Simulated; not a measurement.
# H2Ba2I2, a composed functional: a self-consistent calculation at fixed positions

Program: an electronic-structure code (development build), plane waves with its own PAW datasets. The cell is a crystal's, with a point defect. It was generated, and needn't be a real material.

## Input

Lengths are in Å, energies in eV and positions fractional. Keys for the starting density, mixing and convergence are left out.

```yaml
crystal:
  lattice:
    - [4.944839, -0.013015, -0.066142]
    - [-0.013015, 5.023622, -0.011681]
    - [-0.107775, -0.019034, 8.035601]
  atoms:
    - { symbol: H, position: [0.007123, 0.498503, 0.19648] }
    - { symbol: Ba, position: [0.526523, 0.011729, 0.818702] }
    - { symbol: Ba, position: [0.012676, 0.996325, 0.004759] }
    - { symbol: H, position: [0.503597, 0.499191, 0.003729] }
    - { symbol: I, position: [0.004312, 0.517133, 0.680036] }
    - { symbol: I, position: [0.510971, 0.007132, 0.318122] }
kpoints:
  mp_grid: { grid: [2, 2, 1], shift: [0, 0, 0] }
magnetization:
  spin_polarized: false
scf:
  occupations: { method: fermi_dirac }
hamiltonian:
  pseudopotentials: { kind: paw }
  xc: { exchange: pbesol, correlation: pbesol, exx: { coeff: 0.132 } }
basis:
  ecutwfc: 420
```

## Result

The hybrid ran on the mesh above. Its free energy and density were then corrected to a 4×4×3 mesh, by adding the change that a PBEsol run showed between the two meshes.

- Free energy: -26679.5040 eV per cell, -4446.5840 eV per atom (its zero depends on the PAW datasets)
- Valence electrons: 56
- k-points at the start of the run: 4
- Spin: not polarised

Electrons near each atom are the smooth valence density's integral over a sphere (radii in Å: H 0.66, Ba 1.40, I 1.40). The spheres may overlap, only waves up to 11 Å⁻¹ are summed, and the values aren't ionic charges.

| Atom | Electrons |
|---|---|
| H 1 | 0.51 |
| Ba 2 | 7.45 |
| Ba 3 | 7.45 |
| H 4 | 0.52 |
| I 5 | 15.07 |
| I 6 | 15.05 |

Long-wave Fourier components of the smooth valence density, as the integral over the cell of the density times exp(-iG·r), in electrons:

| h k l | d, Å | Re | Im |
|---|---|---|---|
| 0 0 1 | 8.033 | -0.12 | 5.91 |
| 0 1 0 | 5.024 | 10.7 | 0.55 |
| 1 0 0 | 4.944 | 0.10 | 1.13 |
| 0 1 -1 | 4.269 | 8.06 | 17.2 |
| 1 0 -1 | 4.261 | 2.24 | -17.7 |
| 0 1 1 | 4.250 | 5.18 | -17.9 |
| 1 0 1 | 4.161 | 2.61 | 17.1 |
| 0 0 2 | 4.017 | -14.2 | 3.13 |
| 1 -1 0 | 3.533 | -22.9 | -0.64 |
| 1 1 0 | 3.514 | -22.5 | 3.67 |
| 1 -1 -1 | 3.253 | 11.0 | 2.82 |
| 1 1 -1 | 3.246 | 12.8 | 1.76 |
| 1 -1 1 | 3.215 | 12.3 | -2.71 |
| 1 1 1 | 3.193 | 10.5 | -3.54 |

This state isn't known to be the ground state.
